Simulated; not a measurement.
# Cl2Mn, a composed functional: a self-consistent calculation at fixed positions

Program: an electronic-structure code (development build), plane waves with its own PAW datasets. The cell is a known structure type with other elements put in, at an estimated volume. It was generated, and needn't be a real material.

## Input

Lengths are in Å, energies in eV and positions fractional. Keys for the starting density, mixing and convergence are left out.

```yaml
crystal:
  lattice:
    - [3.29209147, 0.0, 0.0]
    - [-1.64604623, 2.85103718, 0.0]
    - [-1.64604623, 0.95034606, 6.28826499]
  atoms:
    - { symbol: Cl, position: [0.421, 0.579, 0.263] }
    - { symbol: Mn, position: [0.0, 0.0, 0.0], spin: 4.5 }
    - { symbol: Cl, position: [0.246, 0.754, 0.738] }
kpoints:
  mp_grid: { grid: [4, 4, 2], shift: [0, 0, 0] }
magnetization:
  spin_polarized: true
scf:
  occupations: { method: cold, width: 0.0132 }
hamiltonian:
  pseudopotentials: { kind: paw }
  xc:
    exchange: pbe
    correlation: pbe
    exx: { coeff: 0.13, omega: 0.225 }
basis:
  ecutwfc: 420
```

## Result

The hybrid ran on the mesh above. Its free energy and density were then corrected to a 6×6×3 mesh, by adding the change that a PBE run showed between the two meshes.

- Free energy: -6061.2174 eV per cell, -2020.4058 eV per atom (its zero depends on the PAW datasets)
- Valence electrons: 29
- k-points at the start of the run: 14
- Spin: collinear
- Total spin moment of the cell: about 5.0 μB

Electrons near each atom are the smooth valence density's integral over a sphere (radii in Å: Cl 1.28, Mn 1.40). The spheres may overlap, only waves up to 11 Å⁻¹ are summed, and the values aren't ionic charges. The spin moments are the program's own, from other spheres that don't overlap.

| Atom | Electrons | Spin moment, μB |
|---|---|---|
| Cl 1 | 6.28 | 0.13 |
| Mn 2 | 14.00 | 4.36 |
| Cl 3 | 6.28 | 0.13 |

Long-wave Fourier components of the smooth valence density, as its integral over the cell times exp(-iG·r), in electrons:

| h k l | d, Å | Re | Im |
|---|---|---|---|
| 0 0 1 | 6.288 | 12.5 | 0.00 |
| 0 0 2 | 3.144 | 3.11 | 0.05 |
| 0 1 0 | 2.819 | 7.21 | 4.77 |
| 1 0 0 | 2.819 | 7.21 | -4.77 |
| 1 -1 -1 | 2.819 | 7.22 | 4.77 |
| 0 1 1 | 2.729 | 8.36 | 2.46 |
| 1 0 -1 | 2.729 | 8.36 | -2.46 |
| 1 -1 0 | 2.729 | 8.36 | 2.46 |
| 0 1 -1 | 2.440 | 10.4 | -2.37 |
| 1 0 1 | 2.440 | 10.4 | 2.37 |
| 1 -1 -2 | 2.440 | 10.4 | -2.37 |
| 1 -1 1 | 2.275 | 10.4 | -3.23 |
| 0 1 2 | 2.275 | 10.4 | -3.23 |
| 1 0 -2 | 2.275 | 10.4 | 3.23 |

This state isn't known to be the ground state.
